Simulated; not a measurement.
# Cu2Cr4O8, PBE: a self-consistent calculation at fixed positions

Program: an electronic-structure code (development build), plane waves with its own PAW datasets. The cell is strained, with displaced atoms. It was generated, and needn't be a real material.

## Input

Lengths are in Å, energies in eV and positions fractional. Keys for the starting density, mixing and convergence are left out.

```yaml
crystal:
  lattice:
    - [-3.084367, 2.942685, 3.900878]
    - [2.967321, -2.992897, 3.849091]
    - [3.127084, 3.035614, -3.939786]
  atoms:
    - { symbol: Cu, position: [0.646314, 0.361378, 0.268556] }
    - { symbol: Cu, position: [0.405724, 0.645328, 0.777984] }
    - { symbol: Cr, position: [0.031125, 0.022387, 0.041945] }
    - { symbol: Cr, position: [0.002055, 0.50707, 0.986709] }
    - { symbol: Cr, position: [0.521082, 0.993215, 0.499538] }
    - { symbol: Cr, position: [0.002877, 0.005994, 0.517509] }
    - { symbol: O, position: [0.786513, 0.248476, 0.521392] }
    - { symbol: O, position: [0.261257, 0.261926, 0.495917] }
    - { symbol: O, position: [0.217289, 0.235664, 0.952259] }
    - { symbol: O, position: [0.248795, 0.789934, 0.058264] }
    - { symbol: O, position: [0.224878, 0.765186, 0.491249] }
    - { symbol: O, position: [0.749598, 0.205747, 0.967487] }
    - { symbol: O, position: [0.770105, 0.71761, 0.029681] }
    - { symbol: O, position: [0.738552, 0.775868, 0.515051] }
kpoints:
  mp_grid: { grid: [4, 4, 4], shift: [0.5, 0.0, 0.5] }
magnetization:
  spin_polarized: false
scf:
  occupations: { method: fermi_dirac }
  lower_state_search: "off"
hamiltonian:
  pseudopotentials: { kind: paw }
  xc: pbe
basis:
  ecutwfc: 420
```

## Result

- Free energy: -31298.6221 eV per cell, -2235.6159 eV per atom (its zero depends on the PAW datasets)
- Energy extrapolated to zero smearing: -31298.3366 eV per cell
- Valence electrons: 142
- k-points at the start of the run: 32
- Spin: not polarised

Electrons near each atom are the smooth valence density's integral over a sphere (radii in Å: Cu 1.40, Cr 1.40, O 0.95). The spheres may overlap, only waves up to 11 Å⁻¹ are summed, and the values aren't ionic charges.

| Atom | Electrons |
|---|---|
| Cu 1 | 19.22 |
| Cu 2 | 19.40 |
| Cr 3 | 14.08 |
| Cr 4 | 14.32 |
| Cr 5 | 14.38 |
| Cr 6 | 14.33 |
| O 7 | 5.81 |
| O 8 | 5.69 |
| O 9 | 5.73 |
| O 10 | 5.81 |
| O 11 | 5.68 |
| O 12 | 5.68 |
| O 13 | 5.74 |
| O 14 | 5.73 |

Long-wave Fourier components of the smooth valence density, as its integral over the cell times exp(-iG·r), in electrons:

| h k l | d, Å | Re | Im |
|---|---|---|---|
| 1 0 -1 | 4.860 | 1.83 | -2.14 |
| 0 1 -1 | 4.762 | -2.50 | 4.41 |
| 0 1 0 | 4.721 | 5.07 | -0.76 |
| 1 0 0 | 4.704 | 1.90 | 2.90 |
| 0 0 1 | 4.296 | -0.12 | -0.40 |
| 1 -1 0 | 4.237 | -2.11 | 1.70 |
| 1 1 -1 | 3.873 | -3.28 | -1.45 |
| 1 -1 -1 | 3.046 | 30.1 | -3.32 |
| 1 -1 1 | 2.989 | -29.6 | 2.86 |
| 1 1 -2 | 2.921 | -28.2 | 4.44 |
| 2 0 -1 | 2.876 | 28.1 | -6.41 |
| 0 2 -1 | 2.842 | -27.0 | -10.6 |
| 1 1 0 | 2.835 | 26.9 | -8.39 |
| 1 0 -2 | 2.601 | 34.8 | 7.29 |

This state isn't known to be the ground state.
